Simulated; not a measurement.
# SeTm, PBEsol with spin-orbit coupling: a self-consistent calculation at fixed positions

Program: an electronic-structure code (development build), plane waves with its own PAW datasets. The cell is strained, with displaced atoms. It was generated, and needn't be a real material.

## Input

Lengths are in Å, energies in eV and positions fractional. Keys for the starting density, mixing and convergence are left out.

```yaml
crystal:
  lattice:
    - [-0.006672, 2.850084, 2.849163]
    - [2.851182, -0.012171, 2.854662]
    - [2.851768, 2.85617, -0.012758]
  atoms:
    - { symbol: Se, position: [0.031672, 0.000828, 0.982794] }
    - { symbol: Tm, position: [0.511523, 0.489991, 0.476557], spin: 2, spin_axis: [-0.37139, -0.22696, 0.90031] }
kpoints:
  mp_grid: { grid: [6, 5, 5], shift: [0.0, 0.0, 0.0] }
magnetization:
  noncollinear: true
  spin_orbit: true
scf:
  occupations: { method: cold, width: 0.0129 }
hamiltonian:
  pseudopotentials: { kind: paw_fr }
  xc: pbesol
basis:
  ecutwfc: 420
```

## Result

- Free energy: -18238.6715 eV per cell, -9119.3358 eV per atom (its zero depends on the PAW datasets)
- Energy extrapolated to zero smearing: -18238.6715 eV per cell
- Valence electrons: 39
- k-points at the start of the run: 150
- Spin: spinor wavefunctions
- Total spin moment of the cell: about (-0.1, 0.0, 0.2) μB

Electrons near each atom are the smooth valence density's integral over a sphere (radii in Å: Se 1.40, Tm 1.40). The spheres may overlap, only waves up to 11 Å⁻¹ are summed, and the values aren't ionic charges. The spin moments are the program's own, under a smooth weight round each atom that overlaps its neighbours', so an atom can show some of a neighbour's spin and they needn't add up to the total.

| Atom | Electrons | Spin moment (x, y, z), μB |
|---|---|---|
| Se 1 | 15.17 | 0.00, 0.00, 0.00 |
| Tm 2 | 20.90 | -0.14, -0.02, 0.22 |

Long-wave Fourier components of the smooth valence density, as the integral over the cell of the density times exp(-iG·r), in electrons:

| h k l | d, Å | Re | Im |
|---|---|---|---|
| 0 0 1 | 3.307 | -4.92 | -1.19 |
| 0 1 0 | 3.306 | -5.00 | -1.11 |
| 1 0 0 | 3.298 | -5.21 | -1.10 |
| 1 1 1 | 3.287 | -4.92 | -3.40 |
| 1 0 1 | 2.859 | 25.8 | 0.19 |
| 1 1 0 | 2.858 | 25.7 | -2.29 |
| 0 1 1 | 2.855 | 25.5 | 4.28 |
| 0 1 -1 | 2.028 | 19.6 | -1.89 |
| 1 0 -1 | 2.022 | 19.0 | -4.94 |
| 1 -1 0 | 2.022 | 19.4 | -3.10 |
| 1 1 2 | 2.018 | 19.1 | 3.40 |
| 1 2 1 | 2.017 | 19.3 | 1.55 |
| 2 1 1 | 2.015 | 19.2 | -1.51 |
| 1 -1 1 | 1.728 | -3.36 | -0.67 |

This state isn't known to be the ground state. An open f shell has many self-consistent states, and a run often ends in a higher one.
